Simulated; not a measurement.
# Mg2Li2Be2, PBE: a self-consistent calculation at fixed positions

Program: an electronic-structure code (development build), plane waves with its own PAW datasets. The cell is a known structure type with other elements put in, at an estimated volume. It was generated, and needn't be a real material.

## Input

Lengths are in Å, energies in eV and positions fractional. Keys for the starting density, mixing and convergence are left out.

```yaml
crystal:
  lattice:
    - [3.618057, 0.0, 0.0]
    - [0.0, 3.618057, 0.0]
    - [0.0, 0.0, 6.001786]
  atoms:
    - { symbol: Mg, position: [0.0, 0.5, 0.7783] }
    - { symbol: Mg, position: [0.5, 0.0, 0.2217] }
    - { symbol: Li, position: [0.0, 0.5, 0.353] }
    - { symbol: Li, position: [0.5, 0.0, 0.647] }
    - { symbol: Be, position: [0.0, 0.0, 0.0] }
    - { symbol: Be, position: [0.5, 0.5, 0.0] }
kpoints:
  mp_grid: { grid: [5, 5, 3], shift: [0.5, 0.5, 0.5] }
magnetization:
  spin_polarized: false
scf:
  occupations: { method: fermi_dirac, width: 0.024 }
  lower_state_search: "off"
hamiltonian:
  pseudopotentials: { kind: paw }
  xc: pbe
basis:
  ecutwfc: 420
```

## Result

- Free energy: -4438.7188 eV per cell, -739.7865 eV per atom (its zero depends on the PAW datasets)
- Energy extrapolated to zero smearing: -4438.7165 eV per cell
- Valence electrons: 30
- k-points at the start of the run: 12
- Spin: not polarised

Electrons near each atom are the smooth valence density's integral over a sphere (radii in Å: Mg 1.40, Li 1.40, Be 1.31). The spheres may overlap, only waves up to 11 Å⁻¹ are summed, and the values aren't ionic charges.

| Atom | Electrons |
|---|---|
| Mg 1 | 9.39 |
| Mg 2 | 9.39 |
| Li 3 | 2.88 |
| Li 4 | 2.88 |
| Be 5 | 2.04 |
| Be 6 | 2.04 |

Long-wave Fourier components of the smooth valence density, as its integral over the cell times exp(-iG·r), in electrons:

| h k l | d, Å | Re | Im |
|---|---|---|---|
| 0 0 1 | 6.002 | 3.22 | 0.00 |
| 0 1 1 | 3.099 | 0.00 | -11.1 |
| 0 1 -1 | 3.099 | 0.00 | 11.1 |
| 1 0 1 | 3.099 | 0.00 | 11.1 |
| 1 0 -1 | 3.099 | 0.00 | -11.1 |
| 0 0 2 | 3.001 | -13.2 | 0.00 |
| 1 1 0 | 2.558 | -15.8 | 0.00 |
| 1 -1 0 | 2.558 | -15.8 | 0.00 |
| 1 1 1 | 2.353 | 0.02 | 0.00 |
| 1 1 -1 | 2.353 | 0.02 | 0.00 |
| 1 -1 1 | 2.353 | 0.02 | 0.00 |
| 1 -1 -1 | 2.353 | 0.02 | 0.00 |
| 0 1 2 | 2.310 | 0.00 | -7.45 |
| 0 1 -2 | 2.310 | 0.00 | 7.45 |

This state isn't known to be the ground state.
